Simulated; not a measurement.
# Lu2ClP, r2SCAN: a self-consistent calculation at fixed positions

Program: an electronic-structure code (development build), plane waves with its own PAW datasets. The cell is a known structure type with other elements put in, at an estimated volume, with no exact symmetry. It was generated, and needn't be a real material.

## Input

Lengths are in Å, energies in eV and positions fractional. Keys for the starting density, mixing and convergence are left out.

```yaml
crystal:
  lattice:
    - [3.96149536, 0.04842081, -0.02183343]
    - [-1.93881418, 3.52735165, 0.09020494]
    - [-2.00424003, 1.31676543, 7.03727348]
  atoms:
    - { symbol: Lu, position: [0.228676, 0.772634, 0.685712] }
    - { symbol: Lu, position: [0.771183, 0.236058, 0.307464] }
    - { symbol: Cl, position: [0.998015, 0.998608, 0.001198] }
    - { symbol: P, position: [0.504937, 0.495, 0.494989] }
kpoints:
  mp_grid: { grid: [5, 5, 3], shift: [0.0, 0.0, 0.5] }
magnetization:
  spin_polarized: false
scf:
  occupations: { method: gaussian, width: 0.0516 }
  lower_state_search: "off"
hamiltonian:
  pseudopotentials: { kind: paw }
  xc: r2scan
basis:
  ecutwfc: 500
```

## Result

- Free energy: -31336.2025 eV per cell, -7834.0506 eV per atom (its zero depends on the PAW datasets)
- Energy extrapolated to zero smearing: -31336.2019 eV per cell
- Valence electrons: 62
- k-points at the start of the run: 38
- Spin: not polarised

Electrons near each atom are the smooth valence density's integral over a sphere (radii in Å: Lu 1.40, Cl 1.28, P 1.39). The spheres may overlap, only waves up to 11 Å⁻¹ are summed, and the values aren't ionic charges.

| Atom | Electrons |
|---|---|
| Lu 1 | 22.88 |
| Lu 2 | 22.89 |
| Cl 3 | 6.20 |
| P 4 | 4.86 |

Long-wave Fourier components of the smooth valence density, as its integral over the cell times exp(-iG·r), in electrons:

| h k l | d, Å | Re | Im |
|---|---|---|---|
| 0 0 1 | 6.994 | -15.4 | -0.56 |
| 0 0 2 | 3.497 | -20.0 | -1.06 |
| 0 1 0 | 3.473 | 6.10 | -0.16 |
| 1 0 0 | 3.454 | 6.75 | 0.14 |
| 0 1 1 | 3.408 | -28.9 | 0.37 |
| 1 -1 -1 | 3.396 | 6.72 | 0.29 |
| 1 0 -1 | 3.304 | -28.8 | 0.67 |
| 1 -1 0 | 3.224 | -28.6 | -1.08 |
| 1 0 1 | 2.925 | 34.4 | 0.66 |
| 1 -1 -2 | 2.909 | 34.3 | -0.59 |
| 0 1 -1 | 2.880 | 34.3 | -1.38 |
| 0 1 2 | 2.772 | 21.5 | 0.14 |
| 1 0 -2 | 2.670 | 20.5 | -0.59 |
| 1 -1 1 | 2.612 | 20.1 | 0.96 |

This state isn't known to be the ground state.
